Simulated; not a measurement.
# Br2O2Li2, a composed functional: a self-consistent calculation at fixed positions

Program: an electronic-structure code (development build), plane waves with its own PAW datasets. The cell is a known structure type with other elements put in, then strained and with its atoms displaced. It was generated, and needn't be a real material.

## Input

Lengths are in Å, energies in eV and positions fractional. Keys for the starting density, mixing and convergence are left out.

```yaml
crystal:
  lattice:
    - [3.786007, 0.071419, 0.065276]
    - [0.071419, 3.800546, 0.039978]
    - [0.110642, 0.067763, 6.278777]
  atoms:
    - { symbol: Br, position: [0.93419, 0.535229, 0.658015] }
    - { symbol: Br, position: [0.57555, 0.998405, 0.338642] }
    - { symbol: O, position: [0.936427, 0.077853, 0.985825] }
    - { symbol: O, position: [0.482422, 0.43377, 0.002653] }
    - { symbol: Li, position: [0.976671, 0.496916, 0.204192] }
    - { symbol: Li, position: [0.467483, 0.063557, 0.847479] }
kpoints:
  mp_grid: { grid: [5, 5, 3], shift: [0.5, 0.5, 0.0] }
magnetization:
  spin_polarized: false
scf:
  occupations: { method: gaussian, width: 0.0552 }
  lower_state_search: "off"
hamiltonian:
  pseudopotentials: { kind: paw }
  xc: { exchange: b88, correlation: vwn5 }
basis:
  ecutwfc: 420
```

## Result

- Free energy: -7235.0788 eV per cell, -1205.8465 eV per atom (its zero depends on the PAW datasets)
- Energy extrapolated to zero smearing: -7235.0739 eV per cell
- Valence electrons: 32
- k-points at the start of the run: 38
- Spin: not polarised

Electrons near each atom are the smooth valence density's integral over a sphere (radii in Å: Br 1.40, O 0.95, Li 1.40). The spheres may overlap, only waves up to 11 Å⁻¹ are summed, and the values aren't ionic charges.

| Atom | Electrons |
|---|---|
| Br 1 | 5.94 |
| Br 2 | 5.98 |
| O 3 | 5.36 |
| O 4 | 5.39 |
| Li 5 | 2.76 |
| Li 6 | 3.60 |

Long-wave Fourier components of the smooth valence density, as its integral over the cell times exp(-iG·r), in electrons:

| h k l | d, Å | Re | Im |
|---|---|---|---|
| 0 0 1 | 6.275 | 7.34 | 0.00 |
| 0 1 0 | 3.798 | -0.23 | -4.31 |
| 1 0 0 | 3.782 | -0.29 | 4.71 |
| 1 0 1 | 3.290 | -0.48 | 1.75 |
| 0 1 1 | 3.279 | 0.52 | -6.68 |
| 0 1 -1 | 3.220 | 0.16 | -3.17 |
| 1 0 -1 | 3.191 | -1.62 | -2.29 |
| 0 0 2 | 3.138 | 4.25 | 1.40 |
| 1 1 0 | 2.731 | -0.13 | 2.35 |
| 1 -1 0 | 2.632 | -0.20 | 0.45 |
| 1 1 1 | 2.541 | 8.03 | 1.86 |
| 1 1 -1 | 2.469 | 6.92 | 1.03 |
| 1 0 2 | 2.457 | -1.08 | -4.54 |
| 0 1 2 | 2.443 | 1.84 | 3.04 |

This state isn't known to be the ground state.
